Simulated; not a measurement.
# MnSb2O6, a composed functional: a self-consistent calculation at fixed positions

Program: an electronic-structure code (development build), plane waves with its own PAW datasets. The cell matches entry 4342220 of the Crystallography Open Database, at 1.028 times its volume per atom.

## Input

Lengths are in Å, energies in eV and positions fractional. Keys for the starting density, mixing and convergence are left out.

```yaml
crystal:
  lattice:
    - [5.25526769, 0.0, 0.0]
    - [-2.6276288, 4.5511927, 0.0]
    - [0.0, 0.0, 4.70644368]
  atoms:
    - { symbol: Mn, position: [0.0, 0.0, 0.0] }
    - { symbol: Sb, position: [0.33333, 0.66667, 0.5] }
    - { symbol: Sb, position: [0.66667, 0.33333, 0.5] }
    - { symbol: O, position: [0.3565, 0.0, 0.2677] }
    - { symbol: O, position: [0.0, 0.3565, 0.2677] }
    - { symbol: O, position: [0.6435, 0.6435, 0.2677] }
    - { symbol: O, position: [0.0, 0.6435, 0.7323] }
    - { symbol: O, position: [0.6435, 0.0, 0.7323] }
    - { symbol: O, position: [0.3565, 0.3565, 0.7323] }
kpoints:
  mp_grid: { grid: [4, 4, 4], shift: [0.0, 0.0, 0.0] }
magnetization:
  spin_polarized: false
scf:
  occupations: { method: fermi_dirac }
  lower_state_search: "off"
hamiltonian:
  pseudopotentials: { kind: paw }
  xc: { exchange: slater, correlation: pbe }
basis:
  ecutwfc: 420
```

## Result

- Free energy: -19649.0496 eV per cell, -2183.2277 eV per atom (its zero depends on the PAW datasets)
- Energy extrapolated to zero smearing: -19648.8731 eV per cell
- Valence electrons: 81
- k-points at the start of the run: 13
- Spin: not polarised

Electrons near each atom are the smooth valence density's integral over a sphere (radii in Å: Mn 1.40, Sb 1.40, O 0.95). The spheres may overlap, only waves up to 11 Å⁻¹ are summed, and the values aren't ionic charges.

| Atom | Electrons |
|---|---|
| Mn 1 | 13.94 |
| Sb 2 | 13.89 |
| Sb 3 | 13.89 |
| O 4 | 5.63 |
| O 5 | 5.63 |
| O 6 | 5.63 |
| O 7 | 5.63 |
| O 8 | 5.63 |
| O 9 | 5.63 |

Long-wave Fourier components of the smooth valence density, as its integral over the cell times exp(-iG·r), in electrons:

| h k l | d, Å | Re | Im |
|---|---|---|---|
| 0 0 1 | 4.706 | -13.9 | 0.00 |
| 0 1 0 | 4.551 | -1.42 | 0.00 |
| 1 0 0 | 4.551 | -1.42 | 0.00 |
| 1 -1 0 | 4.551 | -1.42 | 0.00 |
| 0 1 1 | 3.272 | 20.2 | 0.00 |
| 0 1 -1 | 3.272 | 20.2 | 0.00 |
| 1 0 1 | 3.272 | 20.2 | 0.00 |
| 1 0 -1 | 3.272 | 20.2 | 0.00 |
| 1 -1 1 | 3.272 | 20.2 | 0.00 |
| 1 -1 -1 | 3.272 | 20.2 | 0.00 |
| 1 1 0 | 2.628 | 13.2 | 0.00 |
| 1 -2 0 | 2.628 | 13.2 | 0.00 |
| 2 -1 0 | 2.628 | 13.2 | 0.00 |
| 0 0 2 | 2.353 | 2.08 | 0.00 |

This state isn't known to be the ground state.
